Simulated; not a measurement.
# Ni3S2, r2SCAN: a self-consistent calculation at fixed positions

Program: an electronic-structure code (development build), plane waves with its own PAW datasets. The cell is strained, with displaced atoms. It was generated, and needn't be a real material.

## Input

Lengths are in Å, energies in eV and positions fractional. Keys for the starting density, mixing and convergence are left out.

```yaml
crystal:
  lattice:
    - [4.088534, -0.019794, -0.065811]
    - [0.018815, 4.338002, -0.022534]
    - [-0.027383, 0.018475, 4.047779]
  atoms:
    - { symbol: Ni, position: [0.493332, 0.251665, 0.742553], spin: 2.0 }
    - { symbol: Ni, position: [0.764148, 0.496186, 0.249743], spin: 2.0 }
    - { symbol: Ni, position: [0.239059, 0.764661, 0.493738], spin: 2.0 }
    - { symbol: S, position: [0.241607, 0.251264, 0.220339], spin: 0.0 }
    - { symbol: S, position: [0.755369, 0.728354, 0.761716], spin: 0.0 }
kpoints:
  mp_grid: { grid: [5, 4, 5], shift: [0.0, 0.0, 0.0] }
magnetization:
  spin_polarized: true
scf:
  occupations: { method: fermi_dirac, width: 0.0299 }
hamiltonian:
  pseudopotentials: { kind: paw }
  xc: r2scan
basis:
  ecutwfc: 500
```

## Result

- Free energy: -19349.1743 eV per cell, -3869.8349 eV per atom (its zero depends on the PAW datasets)
- Energy extrapolated to zero smearing: -19349.1712 eV per cell
- Valence electrons: 66
- k-points at the start of the run: 51
- Spin: collinear, with every site's spin moment under 0.01 μB

Electrons near each atom are the smooth valence density's integral over a sphere (radii in Å: Ni 1.38, S 1.32). The spheres may overlap, only waves up to 11 Å⁻¹ are summed, and the values aren't ionic charges.

| Atom | Electrons |
|---|---|
| Ni 1 | 17.86 |
| Ni 2 | 18.04 |
| Ni 3 | 17.75 |
| S 4 | 5.55 |
| S 5 | 5.54 |

Long-wave Fourier components of the smooth valence density, as its integral over the cell times exp(-iG·r), in electrons:

| h k l | d, Å | Re | Im |
|---|---|---|---|
| 0 1 0 | 4.338 | -14.8 | -0.47 |
| 1 0 0 | 4.088 | -12.5 | -0.67 |
| 0 0 1 | 4.047 | -14.9 | -0.55 |
| 1 -1 0 | 2.976 | -9.18 | -29.5 |
| 1 1 0 | 2.974 | 7.21 | -0.66 |
| 0 1 -1 | 2.960 | -10.1 | -26.1 |
| 0 1 1 | 2.958 | 7.50 | -0.11 |
| 1 0 -1 | 2.909 | -8.89 | 27.8 |
| 1 0 1 | 2.844 | 8.41 | -1.49 |
| 1 1 -1 | 2.417 | 11.5 | -0.26 |
| 1 -1 -1 | 2.416 | 11.9 | -0.01 |
| 1 -1 1 | 2.379 | 12.5 | 4.91 |
| 1 1 1 | 2.377 | -36.1 | -0.39 |
| 0 2 0 | 2.169 | -13.2 | 2.56 |

This state isn't known to be the ground state.
